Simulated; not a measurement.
# Rh3Pa, a composed functional: a self-consistent calculation at fixed positions

Program: an electronic-structure code (development build), plane waves with its own PAW datasets. The cell is strained, with displaced atoms. It was generated, and needn't be a real material.

## Input

Lengths are in Å, energies in eV and positions fractional. Keys for the starting density, mixing and convergence are left out.

```yaml
crystal:
  lattice:
    - [3.927681, 0.073934, -0.030492]
    - [0.073934, 4.089067, 0.091763]
    - [-0.030492, 0.091763, 4.005933]
  atoms:
    - { symbol: Rh, position: [0.008141, 0.518666, 0.502487], spin: 1.0 }
    - { symbol: Rh, position: [0.500993, 0.996901, 0.51054], spin: 1.0 }
    - { symbol: Rh, position: [0.498754, 0.499084, 0.002324], spin: 1.0 }
    - { symbol: Pa, position: [0.001173, 0.001309, 0.999798], spin: 0.0 }
kpoints:
  mp_grid: { grid: [5, 5, 5], shift: [0, 0, 0] }
magnetization:
  spin_polarized: true
scf:
  occupations: { method: gaussian, width: 0.0572 }
hamiltonian:
  pseudopotentials: { kind: paw }
  xc: { preset: r2scan0, exx: 0.284 }
basis:
  ecutwfc: 500
```

## Result

- Free energy: -32897.0836 eV per cell, -8224.2709 eV per atom (its zero depends on the PAW datasets)
- Energy extrapolated to zero smearing: -32897.0835 eV per cell
- Valence electrons: 64
- k-points at the start of the run: 63
- Spin: collinear
- Total spin moment of the cell: about 1.2 μB

Electrons near each atom are the smooth valence density's integral over a sphere (radii in Å: Rh 1.40, Pa 1.40). The spheres may overlap, only waves up to 11 Å⁻¹ are summed, and the values aren't ionic charges. The spin moments are the program's own, from other spheres that don't overlap.

| Atom | Electrons | Spin moment, μB |
|---|---|---|
| Rh 1 | 16.53 | 0.60 |
| Rh 2 | 16.57 | 0.59 |
| Rh 3 | 16.55 | 0.57 |
| Pa 4 | 9.82 | -0.25 |

Long-wave Fourier components of the smooth valence density, as its integral over the cell times exp(-iG·r), in electrons:

| h k l | d, Å | Re | Im |
|---|---|---|---|
| 0 1 0 | 4.084 | -5.92 | 1.67 |
| 0 0 1 | 4.003 | -6.01 | 0.89 |
| 1 0 0 | 3.925 | -6.08 | -0.73 |
| 0 1 1 | 2.926 | -6.27 | -0.83 |
| 1 1 0 | 2.884 | -6.03 | 1.70 |
| 1 0 -1 | 2.826 | -6.18 | 0.71 |
| 0 1 -1 | 2.795 | -6.16 | -2.14 |
| 1 0 1 | 2.780 | -6.15 | -0.02 |
| 1 -1 0 | 2.779 | -6.12 | -0.41 |
| 1 1 1 | 2.363 | 27.6 | -2.03 |
| 1 -1 -1 | 2.330 | 27.2 | 1.15 |
| 1 1 -1 | 2.318 | 26.9 | -0.41 |
| 1 -1 1 | 2.238 | 25.6 | -0.41 |
| 0 2 0 | 2.042 | 22.0 | -1.27 |

This state isn't known to be the ground state.
